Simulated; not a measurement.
# Tl2Cl3Li7, r2SCAN: a self-consistent calculation at fixed positions

Program: an electronic-structure code (development build), plane waves with its own PAW datasets. The cell is a known structure type with other elements put in, at an estimated volume. It was generated, and needn't be a real material.

## Input

Lengths are in Å, energies in eV and positions fractional. Keys for the starting density, mixing and convergence are left out.

```yaml
crystal:
  lattice:
    - [0.0, 4.180388, 0.0]
    - [4.180388, 0.0, 0.0]
    - [2.090194, 2.090194, -11.194322]
  atoms:
    - { symbol: Tl, position: [0.0933, 0.0933, 0.8134] }
    - { symbol: Tl, position: [0.9067, 0.9067, 0.1866] }
    - { symbol: Cl, position: [0.3134, 0.3134, 0.3732] }
    - { symbol: Cl, position: [0.6866, 0.6866, 0.6268] }
    - { symbol: Li, position: [0.5933, 0.0933, 0.8134] }
    - { symbol: Li, position: [0.0933, 0.5933, 0.8134] }
    - { symbol: Li, position: [0.4067, 0.9067, 0.1866] }
    - { symbol: Li, position: [0.9067, 0.4067, 0.1866] }
    - { symbol: Li, position: [0.0, 0.0, 0.0] }
    - { symbol: Cl, position: [0.5, 0.5, 0.0] }
    - { symbol: Li, position: [0.1865, 0.1865, 0.627] }
    - { symbol: Li, position: [0.8135, 0.8135, 0.373] }
kpoints:
  mp_grid: { grid: [5, 5, 2], shift: [0.5, 0.5, 0.5] }
magnetization:
  spin_polarized: false
scf:
  occupations: { method: methfessel_paxton, width: 0.0246 }
  lower_state_search: "off"
hamiltonian:
  pseudopotentials: { kind: paw }
  xc: r2scan
basis:
  ecutwfc: 500
```

## Result

- Free energy: -27598.0425 eV per cell, -2299.8369 eV per atom (its zero depends on the PAW datasets)
- Energy extrapolated to zero smearing: -27598.0428 eV per cell
- Valence electrons: 68
- k-points at the start of the run: 15
- Spin: not polarised

Electrons near each atom are the smooth valence density's integral over a sphere (radii in Å: Tl 1.40, Cl 1.28, Li 1.40). The spheres may overlap, only waves up to 11 Å⁻¹ are summed, and the values aren't ionic charges.

| Atom | Electrons |
|---|---|
| Tl 1 | 11.97 |
| Tl 2 | 11.97 |
| Cl 3 | 6.18 |
| Cl 4 | 6.18 |
| Li 5 | 3.83 |
| Li 6 | 3.83 |
| Li 7 | 3.83 |
| Li 8 | 3.83 |
| Li 9 | 3.84 |
| Cl 10 | 6.11 |
| Li 11 | 3.04 |
| Li 12 | 3.04 |

Long-wave Fourier components of the smooth valence density, as its integral over the cell times exp(-iG·r), in electrons:

| h k l | d, Å | Re | Im |
|---|---|---|---|
| 0 0 1 | 11.194 | 10.3 | 0.00 |
| 0 0 2 | 5.597 | -14.0 | 0.00 |
| 0 1 0 | 4.109 | 10.4 | 0.00 |
| 0 1 1 | 4.109 | 10.4 | 0.00 |
| 1 0 0 | 4.109 | 10.4 | 0.00 |
| 1 0 1 | 4.109 | 10.4 | 0.00 |
| 0 0 3 | 3.731 | -7.39 | 0.00 |
| 0 1 2 | 3.647 | -0.94 | 0.00 |
| 0 1 -1 | 3.647 | -0.94 | 0.00 |
| 1 0 2 | 3.647 | -0.94 | 0.00 |
| 1 0 -1 | 3.647 | -0.94 | 0.00 |
| 0 1 3 | 3.056 | -18.9 | 0.00 |
| 0 1 -2 | 3.056 | -18.9 | 0.00 |
| 1 0 3 | 3.056 | -18.9 | 0.00 |

This state isn't known to be the ground state.
